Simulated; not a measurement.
# OC, PBE: a self-consistent calculation at fixed positions

Program: an electronic-structure code (development build), plane waves with its own PAW datasets. The cell is a known structure type with other elements put in, at an estimated volume. It was generated, and needn't be a real material.

## Input

Lengths are in Å, energies in eV and positions fractional. Keys for the starting density, mixing and convergence are left out.

```yaml
crystal:
  lattice:
    - [0.0, 2.040863, 2.040863]
    - [2.040863, 0.0, 2.040863]
    - [2.040863, 2.040863, 0.0]
  atoms:
    - { symbol: O, position: [0.0, 0.0, 0.0] }
    - { symbol: C, position: [0.5, 0.5, 0.5] }
kpoints:
  mp_grid: { grid: [8, 8, 8], shift: [0.0, 0.0, 0.0] }
magnetization:
  spin_polarized: false
scf:
  occupations: { method: gaussian, width: 0.1718 }
  lower_state_search: "off"
hamiltonian:
  pseudopotentials: { kind: paw }
  xc: pbe
basis:
  ecutwfc: 420
```

## Result

- Free energy: -811.0634 eV per cell, -405.5317 eV per atom (its zero depends on the PAW datasets)
- Energy extrapolated to zero smearing: -811.0634 eV per cell
- Valence electrons: 10
- k-points at the start of the run: 29
- Spin: not polarised

Electrons near each atom are the smooth valence density's integral over a sphere (radii in Å: O 0.95, C 1.06). The spheres may overlap, only waves up to 11 Å⁻¹ are summed, and the values aren't ionic charges.

| Atom | Electrons |
|---|---|
| O 1 | 5.41 |
| C 2 | 3.01 |

Long-wave Fourier components of the smooth valence density, as its integral over the cell times exp(-iG·r), in electrons:

| h k l | d, Å | Re | Im |
|---|---|---|---|
| 0 0 1 | 2.357 | 2.11 | 0.00 |
| 0 1 0 | 2.357 | 2.11 | 0.00 |
| 1 0 0 | 2.357 | 2.11 | 0.00 |
| 1 1 1 | 2.357 | 2.11 | 0.00 |
| 0 1 1 | 2.041 | 4.07 | 0.00 |
| 1 0 1 | 2.041 | 4.07 | 0.00 |
| 1 1 0 | 2.041 | 4.07 | 0.00 |
| 0 1 -1 | 1.443 | 1.94 | 0.00 |
| 1 0 -1 | 1.443 | 1.94 | 0.00 |
| 1 1 2 | 1.443 | 1.94 | 0.00 |
| 1 -1 0 | 1.443 | 1.94 | 0.00 |
| 1 2 1 | 1.443 | 1.94 | 0.00 |
| 2 1 1 | 1.443 | 1.94 | 0.00 |
| 0 1 2 | 1.231 | 0.92 | 0.00 |

This state isn't known to be the ground state.
